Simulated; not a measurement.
# O2Er2S, a composed functional: a self-consistent calculation at fixed positions

Program: an electronic-structure code (development build), plane waves with its own PAW datasets. The cell is a known structure type with other elements put in, at an estimated volume. It was generated, and needn't be a real material.

## Input

Lengths are in Å, energies in eV and positions fractional. Keys for the starting density, mixing and convergence are left out.

```yaml
crystal:
  lattice:
    - [3.713566, 0.0, 0.0]
    - [-1.856783, 3.216044, 0.0]
    - [0.0, 0.0, 6.603527]
  atoms:
    - { symbol: O, position: [0.3333, 0.6667, 0.62] }
    - { symbol: O, position: [0.6667, 0.3333, 0.38] }
    - { symbol: Er, position: [0.3333, 0.6667, 0.29], spin: 3.0 }
    - { symbol: Er, position: [0.6667, 0.3333, 0.71], spin: -3.0 }
    - { symbol: S, position: [0.0, 0.0, 0.0] }
kpoints:
  mp_grid: { grid: [3, 3, 2], shift: [0, 0, 0] }
magnetization:
  spin_polarized: true
scf:
  occupations: { method: methfessel_paxton, width: 0.0164 }
hamiltonian:
  pseudopotentials: { kind: paw }
  xc: { preset: r2scan0, exx: 0.08 }
basis:
  ecutwfc: 500
```

## Result

The hybrid ran on the mesh above. Its free energy and density were then corrected to a 6×6×3 mesh, by adding the change that an r2SCAN run showed between the two meshes.

- Free energy: -26251.3448 eV per cell, -5250.2690 eV per atom (its zero depends on the PAW datasets)
- Valence electrons: 62
- Spin: collinear
- Total spin moment of the cell: about 0.0 μB

Electrons near each atom are the smooth valence density's integral over a sphere (radii in Å: O 0.95, Er 1.40, S 1.32). The spheres may overlap, only waves up to 11 Å⁻¹ are summed, and the values aren't ionic charges. The spin moments are the program's own, from other spheres that don't overlap.

| Atom | Electrons | Spin moment, μB |
|---|---|---|
| O 1 | 5.83 | 0.00 |
| O 2 | 5.83 | 0.00 |
| Er 3 | 19.99 | 2.96 |
| Er 4 | 19.99 | -2.96 |
| S 5 | 5.48 | 0.00 |

Long-wave Fourier components of the smooth valence density, as its integral over the cell times exp(-iG·r), in electrons:

| h k l | d, Å | Re | Im |
|---|---|---|---|
| 0 0 1 | 6.604 | -12.9 | 0.00 |
| 0 0 2 | 3.302 | -22.9 | 0.00 |
| 0 1 0 | 3.216 | -16.8 | 0.00 |
| 1 0 0 | 3.216 | -16.8 | 0.00 |
| 1 -1 0 | 3.216 | -16.9 | 0.00 |
| 0 1 1 | 2.891 | 27.6 | 0.00 |
| 0 1 -1 | 2.891 | -8.88 | 0.00 |
| 1 0 1 | 2.891 | -8.87 | 0.00 |
| 1 0 -1 | 2.891 | 27.6 | 0.00 |
| 1 -1 1 | 2.891 | 27.6 | 0.00 |
| 1 -1 -1 | 2.891 | -8.86 | 0.00 |
| 0 1 2 | 2.304 | 7.97 | 0.00 |
| 0 1 -2 | 2.304 | 14.9 | 0.00 |
| 1 0 2 | 2.304 | 14.9 | 0.00 |

This state isn't known to be the ground state. A hybrid can settle in a wrong state on a partly filled d or f shell, so these values are doubtful.
